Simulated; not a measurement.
# Na2Au2O4, PBE: a self-consistent calculation at fixed positions

Program: an electronic-structure code (development build), plane waves with its own PAW datasets. The cell is strained, with displaced atoms. It was generated, and needn't be a real material.

## Input

Lengths are in Å, energies in eV and positions fractional. Keys for the starting density, mixing and convergence are left out.

```yaml
crystal:
  lattice:
    - [3.968885, -0.001444, -0.000642]
    - [1.98655, -5.81146, 0.004593]
    - [0.000937, 0.004913, -5.803065]
  atoms:
    - { symbol: Na, position: [0.320055, 0.374723, 0.740419] }
    - { symbol: Na, position: [0.683272, 0.609502, 0.25044] }
    - { symbol: Au, position: [0.979395, 0.041263, 0.746241] }
    - { symbol: Au, position: [0.018513, 0.972969, 0.256563] }
    - { symbol: O, position: [0.114087, 0.750923, 0.011986] }
    - { symbol: O, position: [0.923821, 0.234394, 0.501693] }
    - { symbol: O, position: [0.855464, 0.243521, 0.00847] }
    - { symbol: O, position: [0.114126, 0.760219, 0.491541] }
kpoints:
  mp_grid: { grid: [5, 3, 3], shift: [0.0, 0.5, 0.5] }
magnetization:
  spin_polarized: false
scf:
  occupations: { method: fermi_dirac }
  lower_state_search: "off"
hamiltonian:
  pseudopotentials: { kind: paw }
  xc: pbe
basis:
  ecutwfc: 420
```

## Result

- Free energy: -31535.3118 eV per cell, -3941.9140 eV per atom (its zero depends on the PAW datasets)
- Energy extrapolated to zero smearing: -31535.3105 eV per cell
- Valence electrons: 80
- k-points at the start of the run: 23
- Spin: not polarised

Electrons near each atom are the smooth valence density's integral over a sphere (radii in Å: Na 1.40, Au 1.40, O 0.95). The spheres may overlap, only waves up to 11 Å⁻¹ are summed, and the values aren't ionic charges.

| Atom | Electrons |
|---|---|
| Na 1 | 8.28 |
| Na 2 | 8.26 |
| Au 3 | 18.38 |
| Au 4 | 18.47 |
| O 5 | 5.60 |
| O 6 | 5.73 |
| O 7 | 5.62 |
| O 8 | 5.67 |

Long-wave Fourier components of the smooth valence density, as its integral over the cell times exp(-iG·r), in electrons:

| h k l | d, Å | Re | Im |
|---|---|---|---|
| 0 1 0 | 5.811 | 21.2 | -1.94 |
| 0 0 1 | 5.803 | -1.52 | -0.98 |
| 0 1 -1 | 4.110 | -17.6 | 0.05 |
| 0 1 1 | 4.103 | 15.3 | 0.50 |
| 1 1 0 | 3.757 | 36.2 | -1.00 |
| 1 0 0 | 3.755 | 35.9 | -0.09 |
| 1 1 -1 | 3.154 | 10.8 | 2.13 |
| 1 0 1 | 3.154 | 7.28 | 1.19 |
| 1 1 1 | 3.153 | -9.99 | -0.14 |
| 1 0 -1 | 3.151 | -11.0 | 2.54 |
| 0 2 0 | 2.905 | 4.22 | -2.33 |
| 0 0 2 | 2.901 | -18.1 | -1.12 |
| 1 2 0 | 2.773 | 19.9 | -0.89 |
| 1 -1 0 | 2.771 | 21.9 | 0.43 |

This state isn't known to be the ground state.
